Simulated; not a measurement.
# SnCoS4Ni2, r2SCAN +U: a self-consistent calculation at fixed positions

Program: an electronic-structure code (development build), plane waves with its own PAW datasets. The cell is a known structure type with other elements put in, at an estimated volume. It was generated, and needn't be a real material.

## Input

Lengths are in Å, energies in eV and positions fractional. Keys for the starting density, mixing and convergence are left out.

```yaml
crystal:
  lattice:
    - [0.0, 5.28859094, 0.0]
    - [5.28859094, 0.0, 0.0]
    - [2.64429498, 2.64429498, -5.28751228]
  atoms:
    - { symbol: Sn, position: [0.5, 0.5, 0.0] }
    - { symbol: Co, position: [0.0, 0.0, 0.0], spin: 3.0 }
    - { symbol: S, position: [0.3753, 0.3753, 0.7336] }
    - { symbol: S, position: [0.6247, 0.1089, 0.2664] }
    - { symbol: S, position: [0.8911, 0.8911, 0.7336] }
    - { symbol: S, position: [0.1089, 0.6247, 0.2664] }
    - { symbol: Ni, position: [0.75, 0.25, 0.5], spin: 2.0 }
    - { symbol: Ni, position: [0.25, 0.75, 0.5], spin: 2.0 }
kpoints:
  mp_grid: { grid: [4, 4, 4], shift: [0.0, 0.0, 0.0] }
magnetization:
  spin_polarized: true
scf:
  occupations: { method: fermi_dirac, width: 0.0659 }
hamiltonian:
  pseudopotentials: { kind: paw }
  xc: r2scan
  hubbard:
    projectors: all-electron-ortho-atomic
    sites:
      - { species: Co, l: d, u_eff: 1.32 }
      - { species: Ni, l: d, u_eff: 3.28 }
basis:
  ecutwfc: 500
```

## Result

- Free energy: -26484.7885 eV per cell, -3310.5986 eV per atom (its zero depends on the PAW datasets)
- Energy extrapolated to zero smearing: -26484.7883 eV per cell
- Valence electrons: 91
- k-points at the start of the run: 36 (the crystal's symmetry wasn't imposed)
- Spin: collinear
- Total spin moment of the cell: about 5.0 μB

Electrons near each atom are the smooth valence density's integral over a sphere (radii in Å: Sn 1.40, Co 1.39, S 1.32, Ni 1.38). The spheres may overlap, only waves up to 11 Å⁻¹ are summed, and the values aren't ionic charges. The spin moments are the program's own, from other spheres that don't overlap.

| Atom | Electrons | Spin moment, μB |
|---|---|---|
| Sn 1 | 12.48 | 0.00 |
| Co 2 | 16.60 | 2.34 |
| S 3 | 5.59 | 0.07 |
| S 4 | 5.59 | 0.06 |
| S 5 | 5.59 | 0.06 |
| S 6 | 5.59 | 0.07 |
| Ni 7 | 17.90 | 1.00 |
| Ni 8 | 17.90 | 1.00 |

Long-wave Fourier components of the smooth valence density, as its integral over the cell times exp(-iG·r), in electrons:

| h k l | d, Å | Re | Im |
|---|---|---|---|
| 0 0 1 | 5.287 | -8.00 | 0.00 |
| 0 1 0 | 4.730 | 4.58 | 0.00 |
| 1 0 0 | 4.730 | 4.59 | -0.01 |
| 0 1 1 | 4.730 | 4.51 | 0.00 |
| 1 0 1 | 4.730 | 4.59 | -0.01 |
| 1 -1 0 | 3.740 | -6.59 | -0.02 |
| 1 1 1 | 3.740 | -6.59 | -0.02 |
| 1 1 0 | 3.053 | 48.2 | 10.9 |
| 1 -1 1 | 3.053 | 48.2 | 10.9 |
| 1 -1 -1 | 3.053 | 48.3 | -10.8 |
| 1 1 2 | 3.053 | 48.3 | -10.8 |
| 0 1 -1 | 2.933 | 4.13 | 0.00 |
| 1 0 -1 | 2.933 | 4.01 | 0.08 |
| 0 1 2 | 2.933 | 4.16 | 0.00 |

This state isn't known to be the ground state.
